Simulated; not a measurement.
# SbSc, a composed functional: a self-consistent calculation at fixed positions

Program: an electronic-structure code (development build), plane waves with its own PAW datasets. The cell is a known structure type with other elements put in, then strained and with its atoms displaced. It was generated, and needn't be a real material.

## Input

Lengths are in Å, energies in eV and positions fractional. Keys for the starting density, mixing and convergence are left out.

```yaml
crystal:
  lattice:
    - [-0.051099, 2.886156, 2.882487]
    - [2.923389, -0.017682, 2.84907]
    - [2.905782, 2.835131, -7.4e-05]
  atoms:
    - { symbol: Sb, position: [0.540652, 0.505191, 0.491654] }
    - { symbol: Sc, position: [0.019217, 0.953385, 0.971456] }
kpoints:
  mp_grid: { grid: [3, 3, 3], shift: [0, 0, 0] }
magnetization:
  spin_polarized: false
scf:
  occupations: { method: cold, width: 0.2083 }
hamiltonian:
  pseudopotentials: { kind: paw }
  xc:
    exchange: hjs_pbesol
    correlation: pbesol
    exx: { coeff: 0.16, omega: 0.251 }
basis:
  ecutwfc: 420
```

## Result

The hybrid ran on the mesh above. Its free energy and density were then corrected to a 5×5×5 mesh, by adding the change that a PBEsol run showed between the two meshes.

- Free energy: -8541.8393 eV per cell, -4270.9197 eV per atom (its zero depends on the PAW datasets)
- Valence electrons: 26
- k-points at the start of the run: 14
- Spin: not polarised

Electrons near each atom are the smooth valence density's integral over a sphere (radii in Å: Sb 1.40, Sc 1.40). The spheres may overlap, only waves up to 11 Å⁻¹ are summed, and the values aren't ionic charges.

| Atom | Electrons |
|---|---|
| Sb 1 | 13.41 |
| Sc 2 | 9.55 |

Long-wave Fourier components of the smooth valence density, as the integral over the cell of the density times exp(-iG·r), in electrons:

| h k l | d, Å | Re | Im |
|---|---|---|---|
| 1 0 0 | 3.390 | -2.68 | 1.67 |
| 0 1 0 | 3.338 | -3.20 | 2.31 |
| 1 1 1 | 3.312 | -3.05 | 4.65 |
| 0 0 1 | 3.312 | -3.00 | 0.71 |
| 0 1 1 | 2.939 | 14.2 | 2.97 |
| 1 0 1 | 2.869 | 14.4 | -1.38 |
| 1 1 0 | 2.865 | 14.1 | -1.41 |
| 1 -1 0 | 2.078 | 9.83 | -3.06 |
| 1 0 -1 | 2.064 | 9.77 | -3.08 |
| 1 2 1 | 2.040 | 9.10 | 0.94 |
| 2 1 1 | 2.039 | 9.31 | -1.85 |
| 1 1 2 | 2.029 | 9.41 | 1.03 |
| 0 1 -1 | 2.016 | 9.90 | -0.04 |
| 1 -1 -1 | 1.784 | -1.91 | -0.52 |

This state isn't known to be the ground state.
